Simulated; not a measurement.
# Ir2P, r2SCAN with spin-orbit coupling: a self-consistent calculation at fixed positions

Program: an electronic-structure code (development build), plane waves with its own PAW datasets. The cell is a known structure type with other elements put in, at an estimated volume. It was generated, and needn't be a real material.

## Input

Lengths are in Å, energies in eV and positions fractional. Keys for the starting density, mixing and convergence are left out.

```yaml
crystal:
  lattice:
    - [0.0, 2.798856, 2.798856]
    - [2.798856, 0.0, 2.798856]
    - [2.798856, 2.798856, 0.0]
  atoms:
    - { symbol: Ir, position: [0.25, 0.25, 0.25] }
    - { symbol: Ir, position: [0.75, 0.75, 0.75] }
    - { symbol: P, position: [0.0, 0.0, 0.0] }
kpoints:
  mp_grid: { grid: [6, 6, 6], shift: [0.0, 0.0, 0.0] }
magnetization:
  noncollinear: true
  spin_orbit: true
scf:
  occupations: { method: fermi_dirac }
hamiltonian:
  pseudopotentials: { kind: paw_fr }
  xc: r2scan
basis:
  ecutwfc: 500
```

## Result

- Free energy: -24608.0406 eV per cell, -8202.6802 eV per atom (its zero depends on the PAW datasets)
- Energy extrapolated to zero smearing: -24608.0217 eV per cell
- Valence electrons: 39
- k-points at the start of the run: 16
- Spin: spinor wavefunctions, with every site's spin moment under 0.01 μB

Electrons near each atom are the smooth valence density's integral over a sphere (radii in Å: Ir 1.40, P 1.39). The spheres may overlap, only waves up to 11 Å⁻¹ are summed, and the values aren't ionic charges.

| Atom | Electrons |
|---|---|
| Ir 1 | 16.29 |
| Ir 2 | 16.29 |
| P 3 | 5.58 |

Long-wave Fourier components of the smooth valence density, as its integral over the cell times exp(-iG·r), in electrons:

| h k l | d, Å | Re | Im |
|---|---|---|---|
| 0 1 0 | 3.232 | 1.98 | 0.00 |
| 1 0 0 | 3.232 | 1.98 | 0.00 |
| 0 0 1 | 3.232 | 1.98 | 0.00 |
| 1 1 1 | 3.232 | 1.98 | 0.00 |
| 0 1 1 | 2.799 | -17.1 | 0.00 |
| 1 0 1 | 2.799 | -17.1 | 0.00 |
| 1 1 0 | 2.799 | -17.1 | 0.00 |
| 0 1 -1 | 1.979 | 11.4 | 0.00 |
| 1 0 -1 | 1.979 | 11.4 | 0.00 |
| 1 1 2 | 1.979 | 11.4 | 0.00 |
| 1 2 1 | 1.979 | 11.4 | 0.00 |
| 1 -1 0 | 1.979 | 11.4 | 0.00 |
| 2 1 1 | 1.979 | 11.4 | 0.00 |
| 0 2 1 | 1.688 | -0.19 | 0.00 |

This state isn't known to be the ground state.
